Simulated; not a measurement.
# Zr4As4, LDA: a self-consistent calculation at fixed positions

Program: an electronic-structure code (development build), plane waves with its own PAW datasets. The cell is disordered. It was generated, and needn't be a real material.

## Input

Lengths are in Å, energies in eV and positions fractional. Keys for the starting density, mixing and convergence are left out.

```yaml
crystal:
  lattice:
    - [6.09995, -0.423455, 0.223078]
    - [0.199915, 4.731863, -0.794485]
    - [-0.551687, 1.056062, 5.888421]
  atoms:
    - { symbol: Zr, position: [0.378274, 0.063066, 0.58074] }
    - { symbol: Zr, position: [0.590281, 0.570933, 0.848849] }
    - { symbol: Zr, position: [0.886338, 0.113519, 0.683184] }
    - { symbol: Zr, position: [0.099916, 0.621419, 0.947919] }
    - { symbol: As, position: [0.796633, 0.901808, 0.182093] }
    - { symbol: As, position: [0.97226, 0.62125, 0.479565] }
    - { symbol: As, position: [0.676607, 0.357123, 0.278717] }
    - { symbol: As, position: [0.33533, 0.563732, 0.353637] }
kpoints:
  mp_grid: { grid: [3, 4, 3], shift: [0.5, 0.0, 0.0] }
magnetization:
  spin_polarized: false
scf:
  occupations: { method: fermi_dirac }
  lower_state_search: "off"
hamiltonian:
  pseudopotentials: { kind: paw }
  xc: lda
basis:
  ecutwfc: 420
```

## Result

- Free energy: -35403.4178 eV per cell, -4425.4272 eV per atom (its zero depends on the PAW datasets)
- Energy extrapolated to zero smearing: -35403.2775 eV per cell
- Valence electrons: 108
- k-points at the start of the run: 19
- Spin: not polarised

Electrons near each atom are the smooth valence density's integral over a sphere (radii in Å: Zr 1.40, As 1.40). The spheres may overlap, only waves up to 11 Å⁻¹ are summed, and the values aren't ionic charges.

| Atom | Electrons |
|---|---|
| Zr 1 | 10.04 |
| Zr 2 | 10.07 |
| Zr 3 | 10.13 |
| Zr 4 | 10.03 |
| As 5 | 14.24 |
| As 6 | 14.43 |
| As 7 | 14.37 |
| As 8 | 14.36 |

Long-wave Fourier components of the smooth valence density, as its integral over the cell times exp(-iG·r), in electrons:

| h k l | d, Å | Re | Im |
|---|---|---|---|
| 1 0 0 | 6.101 | 4.23 | 14.8 |
| 0 0 1 | 5.994 | -15.7 | -12.7 |
| 0 1 0 | 4.800 | -17.7 | 11.7 |
| 1 0 -1 | 4.428 | -9.68 | 3.07 |
| 1 0 1 | 4.138 | 8.03 | 12.5 |
| 1 -1 0 | 3.833 | -2.97 | -2.58 |
| 0 1 1 | 3.756 | 5.90 | 14.2 |
| 0 1 -1 | 3.737 | -0.80 | -4.25 |
| 1 1 0 | 3.715 | 10.2 | 19.8 |
| 1 -1 -1 | 3.300 | 7.52 | 8.59 |
| 1 1 -1 | 3.212 | -12.3 | 7.04 |
| 1 -1 1 | 3.163 | 10.8 | 6.57 |
| 1 1 1 | 3.106 | 19.3 | -7.76 |
| 2 0 0 | 3.051 | -4.48 | 10.7 |

This state isn't known to be the ground state.
